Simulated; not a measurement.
# Ti3Cd2, PBE: a self-consistent calculation at fixed positions

Program: an electronic-structure code (development build), plane waves with its own PAW datasets. The cell is a crystal's, with a point defect. It was generated, and needn't be a real material.

## Input

Lengths are in Å, energies in eV and positions fractional. Keys for the starting density, mixing and convergence are left out.

```yaml
crystal:
  lattice:
    - [0.075314, 5.829329, -0.008546]
    - [2.925585, 0.037657, -0.006335]
    - [1.496457, 1.486168, -6.742841]
  atoms:
    - { symbol: Ti, position: [0.169032, 0.323256, 0.360087] }
    - { symbol: Ti, position: [0.328412, 0.670019, 0.659125] }
    - { symbol: Ti, position: [0.844358, 0.677253, 0.643904] }
    - { symbol: Cd, position: [0.005682, 0.988771, 0.004972] }
    - { symbol: Cd, position: [0.500079, 0.000612, 0.001795] }
kpoints:
  mp_grid: { grid: [3, 6, 3], shift: [0.5, 0.0, 0.5] }
magnetization:
  spin_polarized: false
scf:
  occupations: { method: fermi_dirac }
  lower_state_search: "off"
hamiltonian:
  pseudopotentials: { kind: paw }
  xc: pbe
basis:
  ecutwfc: 420
```

## Result

- Free energy: -24006.0844 eV per cell, -4801.2169 eV per atom (its zero depends on the PAW datasets)
- Energy extrapolated to zero smearing: -24005.9671 eV per cell
- Valence electrons: 76
- k-points at the start of the run: 28
- Spin: not polarised

Electrons near each atom are the smooth valence density's integral over a sphere (radii in Å: Ti 1.40, Cd 1.40). The spheres may overlap, only waves up to 11 Å⁻¹ are summed, and the values aren't ionic charges.

| Atom | Electrons |
|---|---|
| Ti 1 | 10.75 |
| Ti 2 | 10.74 |
| Ti 3 | 10.71 |
| Cd 4 | 18.79 |
| Cd 5 | 18.80 |

Long-wave Fourier components of the smooth valence density, as its integral over the cell times exp(-iG·r), in electrons:

| h k l | d, Å | Re | Im |
|---|---|---|---|
| 0 0 1 | 6.737 | 17.3 | 8.35 |
| 1 0 0 | 5.693 | 5.87 | -10.0 |
| 1 0 1 | 4.896 | -9.53 | 0.97 |
| 1 0 -1 | 3.951 | 1.44 | 7.23 |
| 0 0 2 | 3.369 | 22.3 | -8.34 |
| 1 0 2 | 3.217 | 6.31 | 4.05 |
| 0 1 1 | 2.861 | 16.9 | -5.64 |
| 0 1 0 | 2.856 | 16.5 | 6.88 |
| 2 0 1 | 2.850 | 17.4 | -7.11 |
| 2 0 0 | 2.846 | 15.8 | 5.17 |
| 1 0 -2 | 2.660 | -5.54 | -0.27 |
| 1 1 1 | 2.630 | 3.50 | 5.10 |
| 1 -1 0 | 2.575 | 3.12 | 3.60 |
| 1 1 0 | 2.531 | -6.07 | 1.09 |

This state isn't known to be the ground state.
